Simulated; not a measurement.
# K2Br2, PBE with spin-orbit coupling: a self-consistent calculation at fixed positions

Program: an electronic-structure code (development build), plane waves with its own PAW datasets. The cell is strained, with displaced atoms. It was generated, and needn't be a real material.

## Input

Lengths are in Å, energies in eV and positions fractional. Keys for the starting density, mixing and convergence are left out.

```yaml
crystal:
  lattice:
    - [-3.177389, -0.083908, 3.168286]
    - [3.156612, 0.030898, 3.147509]
    - [0.114806, 6.347709, -0.053011]
  atoms:
    - { symbol: K, position: [0.979565, 0.990908, 0.975379] }
    - { symbol: K, position: [0.46659, 0.498658, 0.501079] }
    - { symbol: Br, position: [0.976368, 0.99749, 0.491769] }
    - { symbol: Br, position: [0.502518, 0.464303, 0.02241] }
kpoints:
  mp_grid: { grid: [4, 4, 3], shift: [0.0, 0.5, 0.5] }
magnetization:
  noncollinear: true
  spin_orbit: true
scf:
  occupations: { method: methfessel_paxton, width: 0.1209 }
hamiltonian:
  pseudopotentials: { kind: paw_fr }
  xc: pbe
basis:
  ecutwfc: 420
```

## Result

- Free energy: -8649.4786 eV per cell, -2162.3696 eV per atom (its zero depends on the PAW datasets)
- Energy extrapolated to zero smearing: -8649.4786 eV per cell
- Valence electrons: 32
- k-points at the start of the run: 24
- Spin: spinor wavefunctions, with every site's spin moment under 0.01 μB

Electrons near each atom are the smooth valence density's integral over a sphere (radii in Å: K 1.40, Br 1.40). The spheres may overlap, only waves up to 11 Å⁻¹ are summed, and the values aren't ionic charges.

| Atom | Electrons |
|---|---|
| K 1 | 7.87 |
| K 2 | 7.87 |
| Br 3 | 6.14 |
| Br 4 | 6.15 |

Long-wave Fourier components of the smooth valence density, as its integral over the cell times exp(-iG·r), in electrons:

| h k l | d, Å | Re | Im |
|---|---|---|---|
| 0 0 1 | 6.344 | -0.14 | 0.07 |
| 1 0 0 | 4.485 | 0.04 | 0.27 |
| 0 1 0 | 4.457 | 0.11 | -0.69 |
| 1 0 -1 | 3.728 | 3.73 | 0.23 |
| 0 1 1 | 3.671 | 3.76 | 0.65 |
| 0 1 -1 | 3.624 | 4.13 | -1.75 |
| 1 0 1 | 3.599 | 3.69 | 2.65 |
| 0 0 2 | 3.172 | 16.7 | 0.97 |
| 1 -1 0 | 3.165 | 16.8 | 1.09 |
| 1 1 0 | 3.158 | 16.6 | 3.31 |
| 1 -1 -1 | 2.874 | 0.08 | -1.92 |
| 1 1 -1 | 2.846 | -0.02 | -0.35 |
| 1 1 1 | 2.808 | -0.12 | 0.25 |
| 1 -1 1 | 2.792 | -0.17 | -1.21 |

This state isn't known to be the ground state.
